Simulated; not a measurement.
# TaGa3K2Sn2Sb2, a composed functional: a self-consistent calculation at fixed positions

Program: an electronic-structure code (development build), plane waves with its own PAW datasets. The cell is a stack of two films. It was generated, and needn't be a real material.

## Input

Lengths are in Å, energies in eV and positions fractional. Keys for the starting density, mixing and convergence are left out.

```yaml
crystal:
  lattice:
    - [4.818246, -0.003734, 0.003411]
    - [1.827726, -3.714453, 0.002121]
    - [0.011961, -0.003772, 16.909844]
  atoms:
    - { symbol: Ta, position: [0.880968, 0.374929, 0.045196] }
    - { symbol: Ga, position: [0.599207, 0.540258, 0.196421] }
    - { symbol: Ga, position: [0.442939, 0.191007, 0.0671] }
    - { symbol: Ga, position: [0.032633, 0.870035, 0.130202] }
    - { symbol: K, position: [0.317345, 0.427461, 0.900244] }
    - { symbol: K, position: [0.645998, 0.88209, 0.528674] }
    - { symbol: Sn, position: [0.983107, 0.228039, 0.365765] }
    - { symbol: Sn, position: [0.919022, 0.132414, 0.7458] }
    - { symbol: Sb, position: [0.247031, 0.52053, 0.692049] }
    - { symbol: Sb, position: [0.567832, 0.937447, 0.315606] }
kpoints:
  mp_grid: { grid: [4, 5, 1], shift: [0.5, 0.5, 0.5] }
magnetization:
  spin_polarized: false
scf:
  occupations: { method: methfessel_paxton, width: 0.2294 }
  lower_state_search: "off"
hamiltonian:
  pseudopotentials: { kind: paw }
  xc: { exchange: r2scan, correlation: pbesol }
basis:
  ecutwfc: 500
```

## Result

- Free energy: -49542.9876 eV per cell, -4954.2988 eV per atom (its zero depends on the PAW datasets)
- Energy extrapolated to zero smearing: -49542.9856 eV per cell
- Valence electrons: 128
- k-points at the start of the run: 10
- Spin: not polarised

Electrons near each atom are the smooth valence density's integral over a sphere (radii in Å: Ta 1.40, Ga 1.40, K 1.40, Sn 1.40, Sb 1.40). The spheres may overlap, only waves up to 11 Å⁻¹ are summed, and the values aren't ionic charges.

| Atom | Electrons |
|---|---|
| Ta 1 | 11.24 |
| Ga 2 | 11.97 |
| Ga 3 | 12.23 |
| Ga 4 | 12.20 |
| K 5 | 7.88 |
| K 6 | 7.81 |
| Sn 7 | 12.28 |
| Sn 8 | 12.33 |
| Sb 9 | 13.28 |
| Sb 10 | 13.28 |

Long-wave Fourier components of the smooth valence density, as its integral over the cell times exp(-iG·r), in electrons:

| h k l | d, Å | Re | Im |
|---|---|---|---|
| 0 0 1 | 16.910 | 14.8 | -19.8 |
| 0 0 2 | 8.455 | -16.3 | -17.6 |
| 0 0 3 | 5.637 | 16.9 | -29.6 |
| 1 0 0 | 4.322 | 1.50 | 5.11 |
| 0 0 4 | 4.228 | -5.46 | -8.84 |
| 1 0 1 | 4.188 | 17.5 | 5.89 |
| 1 0 -1 | 4.186 | -17.3 | -16.8 |
| 1 0 2 | 3.850 | -5.13 | 0.64 |
| 1 0 -2 | 3.846 | -0.50 | 0.78 |
| 1 1 0 | 3.754 | 3.91 | 2.86 |
| 0 1 0 | 3.713 | 1.17 | -15.4 |
| 1 1 1 | 3.666 | -10.2 | 14.3 |
| 1 1 -1 | 3.664 | 28.1 | -0.71 |
| 0 1 1 | 3.627 | -4.73 | -20.7 |

This state isn't known to be the ground state.
